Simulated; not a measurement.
# V2SmSi2, PBE: a self-consistent calculation at fixed positions

Program: an electronic-structure code (development build), plane waves with its own PAW datasets. The cell is a known structure type with other elements put in, at an estimated volume. It was generated, and needn't be a real material.

## Input

Lengths are in Å, energies in eV and positions fractional. Keys for the starting density, mixing and convergence are left out.

```yaml
crystal:
  lattice:
    - [0.0, 4.09586368, 0.0]
    - [4.09586368, 0.0, 0.0]
    - [2.04793233, 2.04793233, -4.8501587]
  atoms:
    - { symbol: V, position: [0.75, 0.25, 0.5], spin: 0.17 }
    - { symbol: V, position: [0.25, 0.75, 0.5], spin: -0.17 }
    - { symbol: Sm, position: [0.0, 0.0, 0.0], spin: -6.4 }
    - { symbol: Si, position: [0.38, 0.38, 0.24] }
    - { symbol: Si, position: [0.62, 0.62, 0.76] }
kpoints:
  mp_grid: { grid: [5, 5, 4], shift: [0.5, 0.5, 0.0] }
magnetization:
  spin_polarized: true
scf:
  occupations: { method: fermi_dirac }
  lower_state_search: "off"
hamiltonian:
  pseudopotentials: { kind: paw }
  xc: pbe
basis:
  ecutwfc: 420
```

## Result

- Free energy: -15342.4965 eV per cell, -3068.4993 eV per atom (its zero depends on the PAW datasets)
- Valence electrons: 50
- Spin: collinear
- Total spin moment of the cell: about -5.0 μB

Electrons near each atom are the smooth valence density's integral over a sphere (radii in Å: V 1.40, Sm 1.40, Si 1.40). The spheres may overlap, only waves up to 11 Å⁻¹ are summed, and the values aren't ionic charges. The spin moments are the program's own, from other spheres that don't overlap.

| Atom | Electrons | Spin moment, μB |
|---|---|---|
| V 1 | 12.49 | 0.23 |
| V 2 | 12.49 | 0.23 |
| Sm 3 | 13.82 | -5.42 |
| Si 4 | 3.93 | 0.02 |
| Si 5 | 3.93 | 0.02 |

Long-wave Fourier components of the smooth valence density, as its integral over the cell times exp(-iG·r), in electrons:

| h k l | d, Å | Re | Im |
|---|---|---|---|
| 0 0 1 | 4.850 | -9.03 | 0.00 |
| 0 1 0 | 3.773 | 7.86 | 0.00 |
| 0 1 1 | 3.773 | 7.86 | 0.00 |
| 1 0 0 | 3.773 | 7.86 | 0.00 |
| 1 0 1 | 3.773 | 7.86 | 0.00 |
| 1 1 1 | 2.896 | -5.82 | 0.00 |
| 1 -1 0 | 2.896 | -5.82 | 0.00 |
| 0 1 2 | 2.538 | 8.08 | 0.00 |
| 0 1 -1 | 2.538 | 8.08 | 0.00 |
| 1 0 2 | 2.538 | 8.08 | 0.00 |
| 1 0 -1 | 2.538 | 8.08 | 0.00 |
| 1 1 2 | 2.487 | 21.3 | 0.00 |
| 1 -1 1 | 2.487 | 21.3 | 0.00 |
| 1 -1 -1 | 2.487 | 21.3 | 0.00 |

This state isn't known to be the ground state. An open f shell has many self-consistent states, and a run often ends in a higher one.
